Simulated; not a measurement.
# CaO3Nb, PBE with spin-orbit coupling: a self-consistent calculation at fixed positions

Program: an electronic-structure code (development build), plane waves with its own PAW datasets. The cell is a known structure type with other elements put in, at an estimated volume. It was generated, and needn't be a real material.

## Input

Lengths are in Å, energies in eV and positions fractional. Keys for the starting density, mixing and convergence are left out.

```yaml
crystal:
  lattice:
    - [3.558188, 0.0, 0.0]
    - [0.0, 3.558188, 0.0]
    - [0.0, 0.0, 3.558188]
  atoms:
    - { symbol: Ca, position: [0.5, 0.5, 0.5] }
    - { symbol: O, position: [0.5, 0.0, 0.0] }
    - { symbol: O, position: [0.0, 0.5, 0.0] }
    - { symbol: O, position: [0.0, 0.0, 0.5] }
    - { symbol: Nb, position: [0.0, 0.0, 0.0], spin: 1, spin_axis: [0.0, 0.0, 1.0] }
kpoints:
  mp_grid: { grid: [5, 5, 5], shift: [0.0, 0.0, 0.0] }
magnetization:
  noncollinear: true
  spin_orbit: true
scf:
  occupations: { method: fermi_dirac, width: 0.0394 }
hamiltonian:
  pseudopotentials: { kind: paw_fr }
  xc: pbe
basis:
  ecutwfc: 420
```

## Result

- Free energy: -8072.1073 eV per cell, -1614.4215 eV per atom (its zero depends on the PAW datasets)
- Energy extrapolated to zero smearing: -8072.0994 eV per cell
- Valence electrons: 41
- k-points at the start of the run: 18
- Spin: spinor wavefunctions
- Total spin moment of the cell: about (0.0, 0.0, 0.0) μB

Electrons near each atom are the smooth valence density's integral over a sphere (radii in Å: Ca 1.40, O 0.95, Nb 1.40). The spheres may overlap, only waves up to 11 Å⁻¹ are summed, and the values aren't ionic charges. The spin moments are the program's own, under a smooth weight round each atom that overlaps its neighbours', so an atom can show some of a neighbour's spin and they needn't add up to the total.

| Atom | Electrons | Spin moment (x, y, z), μB |
|---|---|---|
| Ca 1 | 8.75 | 0.00, 0.00, 0.00 |
| O 2 | 6.14 | 0.00, 0.00, 0.00 |
| O 3 | 6.14 | 0.00, 0.00, 0.00 |
| O 4 | 6.14 | 0.00, 0.00, 0.00 |
| Nb 5 | 15.00 | 0.00, 0.00, 0.01 |

Long-wave Fourier components of the smooth valence density, as the integral over the cell of the density times exp(-iG·r), in electrons:

| h k l | d, Å | Re | Im |
|---|---|---|---|
| 0 0 1 | 3.558 | 6.58 | 0.00 |
| 0 1 0 | 3.558 | 6.58 | 0.00 |
| 1 0 0 | 3.558 | 6.58 | 0.00 |
| 0 1 1 | 2.516 | 6.37 | 0.00 |
| 0 1 -1 | 2.516 | 6.37 | 0.00 |
| 1 0 1 | 2.516 | 6.37 | 0.00 |
| 1 0 -1 | 2.516 | 6.37 | 0.00 |
| 1 1 0 | 2.516 | 6.37 | 0.00 |
| 1 -1 0 | 2.516 | 6.37 | 0.00 |
| 1 1 1 | 2.054 | -9.40 | 0.00 |
| 1 1 -1 | 2.054 | -9.40 | 0.00 |
| 1 -1 1 | 2.054 | -9.40 | 0.00 |
| 1 -1 -1 | 2.054 | -9.40 | 0.00 |
| 0 0 2 | 1.779 | 13.7 | 0.00 |

This state isn't known to be the ground state.
